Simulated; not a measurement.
# Au3Mo, PBE: a self-consistent calculation at fixed positions

Program: an electronic-structure code (development build), plane waves with its own PAW datasets. The cell is a known structure type with other elements put in, then strained and with its atoms displaced. It was generated, and needn't be a real material.

## Input

Lengths are in Å, energies in eV and positions fractional. Keys for the starting density, mixing and convergence are left out.

```yaml
crystal:
  lattice:
    - [4.279084, 0.073672, 0.072336]
    - [0.073672, 4.268819, -0.030886]
    - [0.072336, -0.030886, 4.245037]
  atoms:
    - { symbol: Au, position: [0.049045, 0.424336, 0.442716] }
    - { symbol: Au, position: [0.562802, 0.090751, 0.558099] }
    - { symbol: Au, position: [0.408637, 0.557357, 0.990533] }
    - { symbol: Mo, position: [0.978228, 0.035977, 0.959101] }
kpoints:
  mp_grid: { grid: [4, 4, 4], shift: [0.0, 0.0, 0.5] }
magnetization:
  spin_polarized: false
scf:
  occupations: { method: fermi_dirac }
  lower_state_search: "off"
hamiltonian:
  pseudopotentials: { kind: paw }
  xc: pbe
basis:
  ecutwfc: 420
```

## Result

- Free energy: -44400.8614 eV per cell, -11100.2153 eV per atom (its zero depends on the PAW datasets)
- Energy extrapolated to zero smearing: -44400.7791 eV per cell
- Valence electrons: 71
- k-points at the start of the run: 32
- Spin: not polarised

Electrons near each atom are the smooth valence density's integral over a sphere (radii in Å: Au 1.40, Mo 1.40). The spheres may overlap, only waves up to 11 Å⁻¹ are summed, and the values aren't ionic charges.

| Atom | Electrons |
|---|---|
| Au 1 | 18.05 |
| Au 2 | 18.00 |
| Au 3 | 17.92 |
| Mo 4 | 12.40 |

Long-wave Fourier components of the smooth valence density, as its integral over the cell times exp(-iG·r), in electrons:

| h k l | d, Å | Re | Im |
|---|---|---|---|
| 1 0 0 | 4.275 | -1.94 | -5.44 |
| 0 1 0 | 4.266 | -4.65 | -11.8 |
| 0 0 1 | 4.243 | -3.08 | 3.52 |
| 1 1 0 | 3.074 | 0.91 | 9.60 |
| 1 0 1 | 3.065 | -5.66 | -12.9 |
| 0 1 -1 | 3.032 | -3.80 | 4.93 |
| 0 1 1 | 2.986 | -2.61 | 21.7 |
| 1 -1 0 | 2.969 | -5.67 | 18.2 |
| 1 0 -1 | 2.961 | -0.10 | 0.18 |
| 1 1 1 | 2.506 | 26.0 | -0.85 |
| 1 1 -1 | 2.473 | 32.3 | -7.77 |
| 1 -1 1 | 2.473 | 28.1 | 5.78 |
| 1 -1 -1 | 2.394 | 23.2 | 4.02 |
| 2 0 0 | 2.138 | 19.7 | -1.64 |

This state isn't known to be the ground state.
